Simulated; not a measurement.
# La3Mg3Tl3, PBE: a self-consistent calculation at fixed positions

Program: an electronic-structure code (development build), plane waves with its own PAW datasets. The cell is strained, with displaced atoms. It was generated, and needn't be a real material.

## Input

Lengths are in Å, energies in eV and positions fractional. Keys for the starting density, mixing and convergence are left out.

```yaml
crystal:
  lattice:
    - [7.971536, 0.002204, 0.027286]
    - [-3.983859, 6.871133, -0.040139]
    - [0.016688, -0.018712, 4.792673]
  atoms:
    - { symbol: La, position: [0.448922, 0.010318, 0.996369] }
    - { symbol: La, position: [0.578565, 0.563483, 0.023483] }
    - { symbol: La, position: [0.999305, 0.41974, 0.012846] }
    - { symbol: Mg, position: [0.752464, 0.989827, 0.569233] }
    - { symbol: Mg, position: [0.256825, 0.253514, 0.442774] }
    - { symbol: Mg, position: [0.030683, 0.766853, 0.449376] }
    - { symbol: Tl, position: [0.982305, 0.003059, 0.001925] }
    - { symbol: Tl, position: [0.677277, 0.350461, 0.459617] }
    - { symbol: Tl, position: [0.33416, 0.67222, 0.489693] }
kpoints:
  mp_grid: { grid: [3, 3, 4], shift: [0.5, 0.5, 0.5] }
magnetization:
  spin_polarized: false
scf:
  occupations: { method: methfessel_paxton, width: 0.0408 }
  lower_state_search: "off"
hamiltonian:
  pseudopotentials: { kind: paw }
  xc: pbe
basis:
  ecutwfc: 420
```

## Result

- Free energy: -58856.8067 eV per cell, -6539.6452 eV per atom (its zero depends on the PAW datasets)
- Energy extrapolated to zero smearing: -58856.8067 eV per cell
- Valence electrons: 102
- k-points at the start of the run: 18
- Spin: not polarised

Electrons near each atom are the smooth valence density's integral over a sphere (radii in Å: La 1.40, Mg 1.40, Tl 1.40). The spheres may overlap, only waves up to 11 Å⁻¹ are summed, and the values aren't ionic charges.

| Atom | Electrons |
|---|---|
| La 1 | 8.17 |
| La 2 | 8.19 |
| La 3 | 8.18 |
| Mg 4 | 8.90 |
| Mg 5 | 8.87 |
| Mg 6 | 8.86 |
| Tl 7 | 11.42 |
| Tl 8 | 11.49 |
| Tl 9 | 11.45 |

Long-wave Fourier components of the smooth valence density, as its integral over the cell times exp(-iG·r), in electrons:

| h k l | d, Å | Re | Im |
|---|---|---|---|
| 1 0 0 | 6.897 | 1.93 | 1.35 |
| 1 -1 0 | 6.894 | 1.93 | 0.99 |
| 0 1 0 | 6.872 | 2.11 | -0.22 |
| 0 0 1 | 4.793 | -12.2 | -6.82 |
| 2 -1 0 | 3.986 | 10.5 | -2.82 |
| 1 1 0 | 3.973 | 13.6 | 6.03 |
| 1 -2 0 | 3.971 | 12.1 | 9.64 |
| 1 -1 1 | 3.953 | -1.79 | 0.10 |
| 0 1 -1 | 3.945 | 7.44 | -8.52 |
| 1 0 1 | 3.939 | 0.48 | 2.57 |
| 1 0 -1 | 3.932 | 9.77 | 4.42 |
| 1 -1 -1 | 3.917 | 12.5 | 3.39 |
| 0 1 1 | 3.917 | 3.94 | 3.45 |
| 2 0 0 | 3.449 | 2.43 | -0.69 |

This state isn't known to be the ground state.
